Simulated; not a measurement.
# Ni2Mn2O4, r2SCAN +U: a self-consistent calculation at fixed positions

Program: an electronic-structure code (development build), plane waves with its own PAW datasets. The cell is a known structure type with other elements put in, at an estimated volume. It was generated, and needn't be a real material.

## Input

Lengths are in Å, energies in eV and positions fractional. Keys for the starting density, mixing and convergence are left out.

```yaml
crystal:
  lattice:
    - [2.73583196, 0.0, 0.0]
    - [-1.36791598, 2.36930362, 0.0]
    - [0.0, 0.0, 10.94012384]
  atoms:
    - { symbol: Ni, position: [0.3333, 0.6667, 0.25] }
    - { symbol: Ni, position: [0.6666, 0.3333, 0.75] }
    - { symbol: Mn, position: [0.0, 0.0, 0.0] }
    - { symbol: Mn, position: [0.0, 0.0, 0.5] }
    - { symbol: O, position: [0.3333, 0.6667, 0.0843] }
    - { symbol: O, position: [0.6666, 0.3333, 0.5843] }
    - { symbol: O, position: [0.3333, 0.6667, 0.4157] }
    - { symbol: O, position: [0.6667, 0.3334, 0.9157] }
kpoints:
  mp_grid: { grid: [7, 7, 2], shift: [0.0, 0.0, 0.0] }
magnetization:
  spin_polarized: true
scf:
  occupations: { method: fermi_dirac }
hamiltonian:
  pseudopotentials: { kind: paw }
  xc: r2scan
  hubbard:
    projectors: all-electron-ortho-atomic
    sites:
      - { species: Mn, l: d, u_eff: 2.36 }
      - { species: Ni, l: d, u_eff: 6.63 }
basis:
  ecutwfc: 500
```

## Result

- Free energy: -21765.2331 eV per cell, -2720.6541 eV per atom (its zero depends on the PAW datasets)
- Energy extrapolated to zero smearing: -21765.1974 eV per cell
- Valence electrons: 90
- k-points at the start of the run: 50
- Spin: collinear
- Total spin moment of the cell: about 3.4 μB

Electrons near each atom are the smooth valence density's integral over a sphere (radii in Å: Ni 1.38, Mn 1.40, O 0.95). The spheres may overlap, only waves up to 11 Å⁻¹ are summed, and the values aren't ionic charges. The spin moments are the program's own, from other spheres that don't overlap.

| Atom | Electrons | Spin moment, μB |
|---|---|---|
| Ni 1 | 18.23 | -0.74 |
| Ni 2 | 18.23 | -0.74 |
| Mn 3 | 16.99 | 1.93 |
| Mn 4 | 16.99 | 1.95 |
| O 5 | 6.01 | 0.06 |
| O 6 | 6.01 | 0.05 |
| O 7 | 6.01 | 0.05 |
| O 8 | 6.01 | 0.06 |

Long-wave Fourier components of the smooth valence density, as its integral over the cell times exp(-iG·r), in electrons:

| h k l | d, Å | Re | Im |
|---|---|---|---|
| 0 0 2 | 5.470 | 4.10 | 0.00 |
| 0 0 4 | 2.735 | 37.0 | 0.00 |
| 0 1 0 | 2.369 | -1.89 | 0.00 |
| 1 0 0 | 2.369 | -2.00 | 0.00 |
| 1 -1 0 | 2.369 | -1.90 | -0.01 |
| 0 1 1 | 2.316 | 26.8 | 0.00 |
| 0 1 -1 | 2.316 | -26.7 | 0.00 |
| 1 0 1 | 2.316 | -26.8 | -0.01 |
| 1 0 -1 | 2.316 | 26.8 | 0.01 |
| 1 -1 1 | 2.316 | 26.8 | 0.01 |
| 1 -1 -1 | 2.316 | -26.7 | -0.01 |
| 0 0 5 | 2.188 | -0.03 | 0.00 |
| 0 1 2 | 2.174 | 24.2 | 0.00 |
| 0 1 -2 | 2.174 | 24.2 | 0.00 |

A later search on this cell and these settings reached a state 2.1 meV per atom lower, so the state above isn't the ground state.
